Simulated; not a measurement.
# Sb2Au2Eu2, r2SCAN: a self-consistent calculation at fixed positions

Program: an electronic-structure code (development build), plane waves with its own PAW datasets. The cell is strained, with displaced atoms. It was generated, and needn't be a real material.

## Input

Lengths are in Å, energies in eV and positions fractional. Keys for the starting density, mixing and convergence are left out.

```yaml
crystal:
  lattice:
    - [2.47989, 4.112805, 0.081817]
    - [-2.300698, 4.009348, 0.153017]
    - [-0.129406, 0.246422, 8.47565]
  atoms:
    - { symbol: Sb, position: [0.312927, 0.33081, 0.263094] }
    - { symbol: Sb, position: [0.689573, 0.680911, 0.735429] }
    - { symbol: Au, position: [0.32044, 0.340268, 0.744722] }
    - { symbol: Au, position: [0.692148, 0.648513, 0.206486] }
    - { symbol: Eu, position: [0.982378, 0.028617, 0.99861] }
    - { symbol: Eu, position: [0.005003, 0.013809, 0.516872] }
kpoints:
  mp_grid: { grid: [4, 5, 2], shift: [0.0, 0.5, 0.0] }
magnetization:
  spin_polarized: false
scf:
  occupations: { method: fermi_dirac, width: 0.0271 }
  lower_state_search: standard
hamiltonian:
  pseudopotentials: { kind: paw }
  xc: r2scan
basis:
  ecutwfc: 500
```

## Result

- Free energy: -56875.9172 eV per cell, -9479.3195 eV per atom (its zero depends on the PAW datasets)
- Energy extrapolated to zero smearing: -56875.8921 eV per cell
- Valence electrons: 102
- k-points at the start of the run: 22
- Spin: not polarised

Electrons near each atom are the smooth valence density's integral over a sphere (radii in Å: Sb 1.40, Au 1.40, Eu 1.40). The spheres may overlap, only waves up to 11 Å⁻¹ are summed, and the values aren't ionic charges.

| Atom | Electrons |
|---|---|
| Sb 1 | 13.19 |
| Sb 2 | 13.26 |
| Au 3 | 17.95 |
| Au 4 | 17.91 |
| Eu 5 | 14.66 |
| Eu 6 | 14.69 |

Long-wave Fourier components of the smooth valence density, as its integral over the cell times exp(-iG·r), in electrons:

| h k l | d, Å | Re | Im |
|---|---|---|---|
| 0 0 1 | 8.462 | 1.90 | 2.39 |
| 0 0 2 | 4.231 | -25.1 | -11.3 |
| 1 0 0 | 4.198 | 4.30 | 1.53 |
| 1 1 0 | 4.053 | -6.13 | -1.57 |
| 0 1 0 | 4.036 | -2.72 | -3.35 |
| 1 0 1 | 3.764 | 5.20 | 5.79 |
| 1 0 -1 | 3.757 | -6.09 | 5.19 |
| 1 1 1 | 3.742 | -7.43 | -2.53 |
| 0 1 1 | 3.725 | 2.63 | 4.72 |
| 1 1 -1 | 3.574 | 6.40 | -3.32 |
| 0 1 -1 | 3.565 | -4.99 | -0.26 |
| 1 1 2 | 3.017 | 35.1 | -1.75 |
| 0 1 2 | 3.006 | 46.0 | 1.19 |
| 1 0 2 | 2.983 | 41.7 | 2.62 |

This state isn't known to be the ground state.
